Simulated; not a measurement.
# NdB6, PBE +U: a self-consistent calculation at fixed positions

Program: an electronic-structure code (development build), plane waves with its own PAW datasets. The cell is strained, with displaced atoms. It was generated, and needn't be a real material.

## Input

Lengths are in Å, energies in eV and positions fractional. Keys for the starting density, mixing and convergence are left out.

```yaml
crystal:
  lattice:
    - [4.095664, 0.049739, -0.00235]
    - [0.049739, 3.993359, -0.053977]
    - [-0.00235, -0.053977, 4.187139]
  atoms:
    - { symbol: Nd, position: [0.996037, 0.994059, 0.993314], spin: 3.0 }
    - { symbol: B, position: [0.503947, 0.495916, 0.207854] }
    - { symbol: B, position: [0.501704, 0.504446, 0.798368] }
    - { symbol: B, position: [0.210044, 0.502237, 0.503572] }
    - { symbol: B, position: [0.79241, 0.504688, 0.502158] }
    - { symbol: B, position: [0.489695, 0.210773, 0.49763] }
    - { symbol: B, position: [0.49526, 0.787909, 0.496786] }
kpoints:
  mp_grid: { grid: [5, 5, 4], shift: [0.0, 0.0, 0.0] }
magnetization:
  spin_polarized: true
scf:
  occupations: { method: fermi_dirac, width: 0.104 }
hamiltonian:
  pseudopotentials: { kind: paw }
  xc: pbe
  hubbard:
    sites: [{ species: Nd, l: f, u_eff: 3.91 }]
    projectors: all-electron-ortho-atomic
basis:
  ecutwfc: 420
```

## Result

- Free energy: -8268.8110 eV per cell, -1181.2587 eV per atom (its zero depends on the PAW datasets)
- Energy extrapolated to zero smearing: -8268.7760 eV per cell
- Valence electrons: 32
- k-points at the start of the run: 51
- Spin: collinear
- Total spin moment of the cell: about 3.4 μB

Electrons near each atom are the smooth valence density's integral over a sphere (radii in Å: Nd 1.40, B 1.15). The spheres may overlap, only waves up to 11 Å⁻¹ are summed, and the values aren't ionic charges. The spin moments are the program's own, from other spheres that don't overlap.

| Atom | Electrons | Spin moment, μB |
|---|---|---|
| Nd 1 | 11.51 | 3.28 |
| B 2 | 3.74 | 0.00 |
| B 3 | 3.68 | 0.00 |
| B 4 | 3.83 | 0.00 |
| B 5 | 3.75 | 0.00 |
| B 6 | 3.84 | 0.00 |
| B 7 | 3.89 | 0.00 |

Eigenvalues of the Hubbard occupation matrices (spin up; spin down):

- Nd 1 4f: 0.01 0.01 0.02 0.34 0.99 0.99 0.99; 0.00 0.00 0.00 0.01 0.01 0.01 0.01

Long-wave Fourier components of the smooth valence density, as the integral over the cell of the density times exp(-iG·r), in electrons:

| h k l | d, Å | Re | Im |
|---|---|---|---|
| 0 0 1 | 4.186 | 1.94 | 0.36 |
| 1 0 0 | 4.095 | 1.85 | 0.09 |
| 0 1 0 | 3.991 | 1.78 | 0.43 |
| 1 0 -1 | 2.928 | 7.65 | -0.03 |
| 0 1 -1 | 2.928 | 7.77 | -0.05 |
| 1 0 1 | 2.926 | 7.68 | 0.69 |
| 1 1 0 | 2.894 | 7.55 | 0.32 |
| 0 1 1 | 2.851 | 7.32 | 0.38 |
| 1 -1 0 | 2.824 | 7.41 | -0.15 |
| 1 1 -1 | 2.403 | 6.34 | 0.11 |
| 1 -1 1 | 2.361 | 5.94 | 0.12 |
| 1 1 1 | 2.359 | 6.10 | 0.45 |
| 1 -1 -1 | 2.321 | 5.83 | -0.22 |
| 0 0 2 | 2.093 | 5.15 | 0.35 |

This state isn't known to be the ground state. An open f shell has many self-consistent states, and a run often ends in a higher one.
